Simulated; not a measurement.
# La2Au2Ge2, a composed functional: a self-consistent calculation at fixed positions

Program: an electronic-structure code (development build), plane waves with its own PAW datasets. The cell is disordered. It was generated, and needn't be a real material.

## Input

Lengths are in Å, energies in eV and positions fractional. Keys for the starting density, mixing and convergence are left out.

```yaml
crystal:
  lattice:
    - [4.540469, 0.423031, -0.770814]
    - [-0.326445, 5.36293, -0.615057]
    - [0.428909, 0.111149, 6.319148]
  atoms:
    - { symbol: La, position: [0.149426, 0.509234, 0.938429] }
    - { symbol: La, position: [0.211598, 0.096504, 0.463628] }
    - { symbol: Au, position: [0.759343, 0.947695, 0.76248] }
    - { symbol: Au, position: [0.665353, 0.190654, 0.145222] }
    - { symbol: Ge, position: [0.725266, 0.727111, 0.254945] }
    - { symbol: Ge, position: [0.676592, 0.482077, 0.566668] }
kpoints:
  mp_grid: { grid: [4, 4, 3], shift: [0.0, 0.5, 0.5] }
magnetization:
  spin_polarized: false
scf:
  occupations: { method: gaussian, width: 0.0223 }
  lower_state_search: "off"
hamiltonian:
  pseudopotentials: { kind: paw }
  xc: { exchange: { slater: 0.27, pbe: 0.73 }, correlation: lyp }
basis:
  ecutwfc: 420
```

## Result

- Free energy: -46956.7506 eV per cell, -7826.1251 eV per atom (its zero depends on the PAW datasets)
- Energy extrapolated to zero smearing: -46956.7503 eV per cell
- Valence electrons: 88
- k-points at the start of the run: 24
- Spin: not polarised

Electrons near each atom are the smooth valence density's integral over a sphere (radii in Å: La 1.40, Au 1.40, Ge 1.40). The spheres may overlap, only waves up to 11 Å⁻¹ are summed, and the values aren't ionic charges.

| Atom | Electrons |
|---|---|
| La 1 | 8.20 |
| La 2 | 8.24 |
| Au 3 | 17.86 |
| Au 4 | 17.92 |
| Ge 5 | 12.95 |
| Ge 6 | 12.95 |

Long-wave Fourier components of the smooth valence density, as the integral over the cell of the density times exp(-iG·r), in electrons:

| h k l | d, Å | Re | Im |
|---|---|---|---|
| 0 0 1 | 6.275 | -0.74 | -2.78 |
| 0 1 0 | 5.376 | 5.91 | -2.99 |
| 1 0 0 | 4.599 | -8.24 | 38.6 |
| 0 1 -1 | 4.291 | 8.67 | -6.47 |
| 0 1 1 | 3.902 | 0.05 | -0.24 |
| 1 0 -1 | 3.887 | -0.88 | -6.84 |
| 1 1 0 | 3.568 | -4.27 | 10.9 |
| 1 0 1 | 3.554 | 4.67 | 6.93 |
| 1 -1 0 | 3.426 | 6.53 | 0.80 |
| 1 1 -1 | 3.301 | 5.26 | 20.8 |
| 0 0 2 | 3.138 | -11.4 | -11.9 |
| 1 -1 -1 | 3.018 | -5.00 | 9.76 |
| 1 -1 1 | 2.996 | -25.5 | 16.9 |
| 1 1 1 | 2.934 | -6.41 | 22.3 |

This state isn't known to be the ground state.
